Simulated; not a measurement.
# Cl6MgTi, LDA +U: a self-consistent calculation at fixed positions

Program: an electronic-structure code (development build), plane waves with its own PAW datasets. The cell is a known structure type with other elements put in, then strained and with its atoms displaced. It was generated, and needn't be a real material.

## Input

Lengths are in Å, energies in eV and positions fractional. Keys for the starting density, mixing and convergence are left out.

```yaml
crystal:
  lattice:
    - [6.45164, -0.022576, 0.001173]
    - [-3.245371, 5.702425, 0.060652]
    - [-3.231302, 1.970734, 5.841153]
  atoms:
    - { symbol: Cl, position: [0.382441, 0.991411, 0.154553], spin: 0.0 }
    - { symbol: Cl, position: [0.006363, 0.238968, 0.200653], spin: 0.0 }
    - { symbol: Cl, position: [0.796685, 0.583991, 0.210464], spin: 0.0 }
    - { symbol: Cl, position: [0.655086, 0.99877, 0.83657], spin: 0.0 }
    - { symbol: Cl, position: [0.946692, 0.752957, 0.822753], spin: 0.0 }
    - { symbol: Cl, position: [0.24401, 0.407925, 0.806111], spin: 0.0 }
    - { symbol: Mg, position: [0.004445, 0.005607, 0.001577], spin: 0.0 }
    - { symbol: Ti, position: [0.504947, 0.488593, 0.507118], spin: 1.0 }
kpoints:
  mp_grid: { grid: [4, 4, 3], shift: [0.0, 0.0, 0.0] }
magnetization:
  spin_polarized: true
scf:
  occupations: { method: tetrahedron }
hamiltonian:
  pseudopotentials: { kind: paw }
  xc: lda
  hubbard:
    projectors: all-electron-ortho-atomic
    sites: [{ species: Ti, l: d, u_eff: 5.32 }]
    double_counting: amf
basis:
  ecutwfc: 420
```

## Result

- Free energy: -10621.9523 eV per cell, -1327.7440 eV per atom (its zero depends on the PAW datasets)
- Valence electrons: 64
- k-points at the start of the run: 26
- Spin: collinear
- Total spin moment of the cell: about 2.0 μB

Electrons near each atom are the smooth valence density's integral over a sphere (radii in Å: Cl 1.28, Mg 1.40, Ti 1.40). The spheres may overlap, only waves up to 11 Å⁻¹ are summed, and the values aren't ionic charges. The spin moments are the program's own, from other spheres that don't overlap.

| Atom | Electrons | Spin moment, μB |
|---|---|---|
| Cl 1 | 6.14 | 0.20 |
| Cl 2 | 6.06 | 0.24 |
| Cl 3 | 6.06 | 0.30 |
| Cl 4 | 6.23 | 0.17 |
| Cl 5 | 6.09 | 0.29 |
| Cl 6 | 6.08 | 0.25 |
| Mg 7 | 10.06 | 0.00 |
| Ti 8 | 10.17 | 0.01 |

Eigenvalues of the Hubbard occupation matrices (spin up; spin down):

- Ti 8 3d: 0.01 0.02 0.07 0.10 1.00; 0.01 0.02 0.06 0.10 0.99

Long-wave Fourier components of the smooth valence density, as its integral over the cell times exp(-iG·r), in electrons:

| h k l | d, Å | Re | Im |
|---|---|---|---|
| 0 0 1 | 5.820 | 13.0 | 0.01 |
| 0 1 0 | 5.376 | 1.21 | -0.91 |
| 1 -1 -1 | 5.374 | 4.04 | -2.73 |
| 1 0 0 | 5.346 | 4.45 | 2.30 |
| 0 1 1 | 4.814 | 16.5 | 0.61 |
| 1 -1 0 | 4.709 | 16.7 | -0.06 |
| 1 0 -1 | 4.688 | 16.5 | 1.51 |
| 1 -1 -2 | 3.467 | 18.1 | -3.42 |
| 1 0 1 | 3.460 | 16.8 | -1.49 |
| 0 1 -1 | 3.428 | 21.2 | 1.03 |
| 1 -2 -1 | 3.280 | 6.00 | -1.02 |
| 1 1 0 | 3.260 | 3.97 | 0.62 |
| 2 -1 -1 | 3.226 | 3.83 | -0.62 |
| 0 1 2 | 3.005 | -0.81 | -0.35 |

This state isn't known to be the ground state.
